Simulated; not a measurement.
# NaFeO3, B3LYP: a self-consistent calculation at fixed positions

Program: an electronic-structure code (development build), plane waves with its own PAW datasets. The cell is a known structure type with other elements put in, at an estimated volume. It was generated, and needn't be a real material.

## Input

Lengths are in Å, energies in eV and positions fractional. Keys for the starting density, mixing and convergence are left out.

```yaml
crystal:
  lattice:
    - [3.779693, 0.0, 0.0]
    - [0.0, 3.779693, 0.0]
    - [0.0, 0.0, 3.779693]
  atoms:
    - { symbol: Na, position: [0.0, 0.0, 0.0] }
    - { symbol: Fe, position: [0.5, 0.5, 0.5], spin: 4.0 }
    - { symbol: O, position: [0.5, 0.5, 0.0] }
    - { symbol: O, position: [0.0, 0.5, 0.5] }
    - { symbol: O, position: [0.5, 0.0, 0.5] }
kpoints:
  mp_grid: { grid: [3, 3, 3], shift: [0, 0, 0] }
magnetization:
  spin_polarized: true
scf:
  occupations: { method: fermi_dirac }
hamiltonian:
  pseudopotentials: { kind: paw }
  xc: b3lyp
basis:
  ecutwfc: 420
```

## Result

The hybrid ran on the mesh above. Its free energy and density were then corrected to a 5×5×5 mesh, by adding the change that a BLYP run showed between the two meshes.

- Free energy: -7682.2953 eV per cell, -1536.4591 eV per atom (its zero depends on the PAW datasets)
- Valence electrons: 43
- Spin: collinear
- Total spin moment of the cell: about 4.2 μB

Electrons near each atom are the smooth valence density's integral over a sphere (radii in Å: Na 1.40, Fe 1.40, O 0.95). The spheres may overlap, only waves up to 11 Å⁻¹ are summed, and the values aren't ionic charges. The spin moments are the program's own, from other spheres that don't overlap.

| Atom | Electrons | Spin moment, μB |
|---|---|---|
| Na 1 | 8.25 | 0.00 |
| Fe 2 | 16.77 | 3.22 |
| O 3 | 5.60 | 0.52 |
| O 4 | 5.64 | 0.33 |
| O 5 | 5.64 | 0.33 |

Long-wave Fourier components of the smooth valence density, as its integral over the cell times exp(-iG·r), in electrons:

| h k l | d, Å | Re | Im |
|---|---|---|---|
| 0 0 1 | 3.780 | -10.2 | 0.00 |
| 0 1 0 | 3.780 | -10.1 | 0.00 |
| 1 0 0 | 3.780 | -10.1 | 0.00 |
| 0 1 1 | 2.673 | 12.5 | 0.00 |
| 0 1 -1 | 2.673 | 12.5 | 0.00 |
| 1 0 1 | 2.673 | 12.5 | 0.00 |
| 1 0 -1 | 2.673 | 12.5 | 0.00 |
| 1 1 0 | 2.673 | 12.6 | 0.00 |
| 1 -1 0 | 2.673 | 12.6 | 0.00 |
| 1 1 1 | 2.182 | 6.77 | 0.00 |
| 1 1 -1 | 2.182 | 6.77 | 0.00 |
| 1 -1 1 | 2.182 | 6.77 | 0.00 |
| 1 -1 -1 | 2.182 | 6.77 | 0.00 |
| 0 0 2 | 1.890 | 21.3 | 0.00 |

This state isn't known to be the ground state. A hybrid can settle in a wrong state on a partly filled d or f shell, so these values are doubtful.
